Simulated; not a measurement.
# Rh4Pr2, PBE: a self-consistent calculation at fixed positions

Program: an electronic-structure code (development build), plane waves with its own PAW datasets. The cell is a known structure type with other elements put in, at an estimated volume. It was generated, and needn't be a real material.

## Input

Lengths are in Å, energies in eV and positions fractional. Keys for the starting density, mixing and convergence are left out.

```yaml
crystal:
  lattice:
    - [0.0, 3.822287, 3.822287]
    - [3.822287, 0.0, 3.822287]
    - [3.822287, 3.822287, 0.0]
  atoms:
    - { symbol: Rh, position: [0.625, 0.625, 0.625] }
    - { symbol: Rh, position: [0.125, 0.625, 0.625] }
    - { symbol: Rh, position: [0.625, 0.625, 0.125] }
    - { symbol: Rh, position: [0.625, 0.125, 0.625] }
    - { symbol: Pr, position: [0.0, 0.0, 0.0] }
    - { symbol: Pr, position: [0.25, 0.25, 0.25] }
kpoints:
  mp_grid: { grid: [4, 4, 4], shift: [0.0, 0.0, 0.0] }
magnetization:
  spin_polarized: false
scf:
  occupations: { method: fermi_dirac }
  lower_state_search: "off"
hamiltonian:
  pseudopotentials: { kind: paw }
  xc: pbe
basis:
  ecutwfc: 420
```

## Result

- Free energy: -39484.0857 eV per cell, -6580.6810 eV per atom (its zero depends on the PAW datasets)
- Energy extrapolated to zero smearing: -39483.7261 eV per cell
- Valence electrons: 94
- k-points at the start of the run: 8
- Spin: not polarised

Electrons near each atom are the smooth valence density's integral over a sphere (radii in Å: Rh 1.40, Pr 1.40). The spheres may overlap, only waves up to 11 Å⁻¹ are summed, and the values aren't ionic charges.

| Atom | Electrons |
|---|---|
| Rh 1 | 16.31 |
| Rh 2 | 16.31 |
| Rh 3 | 16.31 |
| Rh 4 | 16.31 |
| Pr 5 | 10.52 |
| Pr 6 | 10.52 |

Long-wave Fourier components of the smooth valence density, as its integral over the cell times exp(-iG·r), in electrons:

| h k l | d, Å | Re | Im |
|---|---|---|---|
| 0 1 0 | 4.414 | -10.7 | 10.7 |
| 1 0 0 | 4.414 | -10.7 | 10.7 |
| 1 1 1 | 4.414 | -10.7 | -10.7 |
| 0 0 1 | 4.414 | -10.7 | 10.7 |
| 0 1 -1 | 2.703 | 9.35 | 0.00 |
| 1 0 -1 | 2.703 | 9.35 | 0.00 |
| 1 1 2 | 2.703 | 9.35 | 0.00 |
| 1 2 1 | 2.703 | 9.35 | 0.00 |
| 1 -1 0 | 2.703 | 9.35 | 0.00 |
| 2 1 1 | 2.703 | 9.35 | 0.00 |
| 0 1 2 | 2.305 | 15.0 | 15.0 |
| 0 2 1 | 2.305 | 15.0 | 15.0 |
| 1 0 2 | 2.305 | 15.0 | 15.0 |
| 1 2 2 | 2.305 | 15.0 | -15.0 |

This state isn't known to be the ground state.
